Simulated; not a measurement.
# TmO3Mn, PBEsol: a self-consistent calculation at fixed positions

Program: an electronic-structure code (development build), plane waves with its own PAW datasets. The cell is a known structure type with other elements put in, then strained and with its atoms displaced. It was generated, and needn't be a real material.

## Input

Lengths are in Å, energies in eV and positions fractional. Keys for the starting density, mixing and convergence are left out.

```yaml
crystal:
  lattice:
    - [3.674337, 0.167444, -0.054112]
    - [0.167444, 3.767761, -0.020555]
    - [-0.054112, -0.020555, 3.727188]
  atoms:
    - { symbol: Tm, position: [0.988266, 0.002025, 0.990162], spin: 2, spin_axis: [0.34123, 0.88382, -0.32003] }
    - { symbol: O, position: [0.503438, 0.497272, 0.991705] }
    - { symbol: O, position: [0.004694, 0.498359, 0.510612] }
    - { symbol: O, position: [0.492578, 0.993865, 0.504357] }
    - { symbol: Mn, position: [0.504782, 0.515413, 0.513238], spin: 4.5, spin_axis: [-0.25844, -0.96597, -0.01034] }
kpoints:
  mp_grid: { grid: [5, 5, 5], shift: [0.0, 0.0, 0.0] }
magnetization:
  noncollinear: true
  spin_orbit: false
scf:
  occupations: { method: fermi_dirac }
hamiltonian:
  pseudopotentials: { kind: paw }
  xc: pbesol
basis:
  ecutwfc: 420
```

## Result

- Free energy: -18351.1103 eV per cell, -3670.2221 eV per atom (its zero depends on the PAW datasets)
- Energy extrapolated to zero smearing: -18350.9838 eV per cell
- Valence electrons: 56
- k-points at the start of the run: 63
- Spin: spinor wavefunctions
- Total spin moment of the cell: about (-0.5, -1.7, 0.1) μB

Electrons near each atom are the smooth valence density's integral over a sphere (radii in Å: Tm 1.40, O 0.95, Mn 1.40). The spheres may overlap, only waves up to 11 Å⁻¹ are summed, and the values aren't ionic charges. The spin moments are the program's own, under a smooth weight round each atom that overlaps its neighbours', so an atom can show some of a neighbour's spin and they needn't add up to the total.

| Atom | Electrons | Spin moment (x, y, z), μB |
|---|---|---|
| Tm 1 | 20.79 | 0.39, 1.32, -0.10 |
| O 2 | 5.77 | -0.12, -0.42, 0.02 |
| O 3 | 5.78 | -0.13, -0.45, 0.03 |
| O 4 | 5.76 | -0.11, -0.39, 0.02 |
| Mn 5 | 16.53 | -0.75, -2.59, 0.15 |

Long-wave Fourier components of the smooth valence density, as its integral over the cell times exp(-iG·r), in electrons:

| h k l | d, Å | Re | Im |
|---|---|---|---|
| 0 1 0 | 3.756 | 1.11 | 0.95 |
| 0 0 1 | 3.726 | 1.07 | 2.78 |
| 1 0 0 | 3.662 | 1.02 | 1.36 |
| 1 1 0 | 2.748 | 20.3 | -0.63 |
| 0 1 -1 | 2.657 | 19.9 | -1.04 |
| 1 0 -1 | 2.650 | 19.9 | 1.14 |
| 0 1 1 | 2.633 | 19.7 | -1.55 |
| 1 0 1 | 2.575 | 19.4 | 1.22 |
| 1 -1 0 | 2.512 | 19.1 | 1.80 |
| 1 1 -1 | 2.242 | 15.1 | 0.72 |
| 1 1 1 | 2.183 | 14.7 | 3.33 |
| 1 -1 -1 | 2.096 | 14.0 | -0.98 |
| 1 -1 1 | 2.070 | 13.6 | 1.54 |
| 0 2 0 | 1.878 | 26.0 | -1.25 |

This state isn't known to be the ground state. An open f shell has many self-consistent states, and a run often ends in a higher one.
